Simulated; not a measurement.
# Cu4Si4Sr2, r2SCAN: a self-consistent calculation at fixed positions

Program: an electronic-structure code (development build), plane waves with its own PAW datasets. The cell is strained, with displaced atoms. It was generated, and needn't be a real material.

## Input

Lengths are in Å, energies in eV and positions fractional. Keys for the starting density, mixing and convergence are left out.

```yaml
crystal:
  lattice:
    - [-2.010893, 2.185884, 5.141164]
    - [4.212212, -0.025249, 0.090583]
    - [1.960395, 6.39841, -5.095492]
  atoms:
    - { symbol: Cu, position: [0.141262, 0.270552, 0.629841] }
    - { symbol: Cu, position: [0.628308, 0.240164, 0.126978] }
    - { symbol: Cu, position: [0.371288, 0.75591, 0.863352] }
    - { symbol: Cu, position: [0.851225, 0.7291, 0.377321] }
    - { symbol: Si, position: [0.053276, 0.362067, 0.314343] }
    - { symbol: Si, position: [0.5783, 0.390276, 0.810703] }
    - { symbol: Si, position: [0.419178, 0.617223, 0.170114] }
    - { symbol: Si, position: [0.939639, 0.657857, 0.678016] }
    - { symbol: Sr, position: [0.985925, 0.975022, 0.000145] }
    - { symbol: Sr, position: [0.498935, 0.995997, 0.502088] }
kpoints:
  mp_grid: { grid: [4, 5, 3], shift: [0.0, 0.0, 0.0] }
magnetization:
  spin_polarized: false
scf:
  occupations: { method: tetrahedron }
  lower_state_search: "off"
hamiltonian:
  pseudopotentials: { kind: paw }
  xc: r2scan
basis:
  ecutwfc: 500
```

## Result

- Free energy: -36194.6314 eV per cell, -3619.4631 eV per atom (its zero depends on the PAW datasets)
- Valence electrons: 112
- k-points at the start of the run: 31
- Spin: not polarised

Electrons near each atom are the smooth valence density's integral over a sphere (radii in Å: Cu 1.40, Si 1.40, Sr 1.40). The spheres may overlap, only waves up to 11 Å⁻¹ are summed, and the values aren't ionic charges.

| Atom | Electrons |
|---|---|
| Cu 1 | 18.62 |
| Cu 2 | 18.61 |
| Cu 3 | 18.62 |
| Cu 4 | 18.63 |
| Si 5 | 3.30 |
| Si 6 | 3.35 |
| Si 7 | 3.30 |
| Si 8 | 3.38 |
| Sr 9 | 8.07 |
| Sr 10 | 8.08 |

Long-wave Fourier components of the smooth valence density, as the integral over the cell of the density times exp(-iG·r), in electrons:

| h k l | d, Å | Re | Im |
|---|---|---|---|
| 0 0 1 | 7.897 | -0.84 | 1.54 |
| 1 0 0 | 5.404 | -2.44 | 1.17 |
| 1 0 -1 | 5.171 | -54.0 | 0.21 |
| 1 0 1 | 3.979 | 12.7 | 0.22 |
| 0 1 0 | 3.958 | 4.25 | 1.35 |
| 0 0 2 | 3.949 | 3.92 | -0.74 |
| 1 -1 -1 | 3.842 | 5.97 | -0.48 |
| 0 1 1 | 3.729 | 2.22 | -0.57 |
| 1 -1 0 | 3.713 | -1.40 | 0.42 |
| 1 0 -2 | 3.711 | 3.92 | 2.99 |
| 0 1 -1 | 3.374 | 4.86 | -0.26 |
| 1 -1 -2 | 3.244 | -0.23 | -3.09 |
| 1 -1 1 | 3.024 | -44.8 | -0.57 |
| 0 1 2 | 2.987 | -44.6 | 0.01 |

This state isn't known to be the ground state.
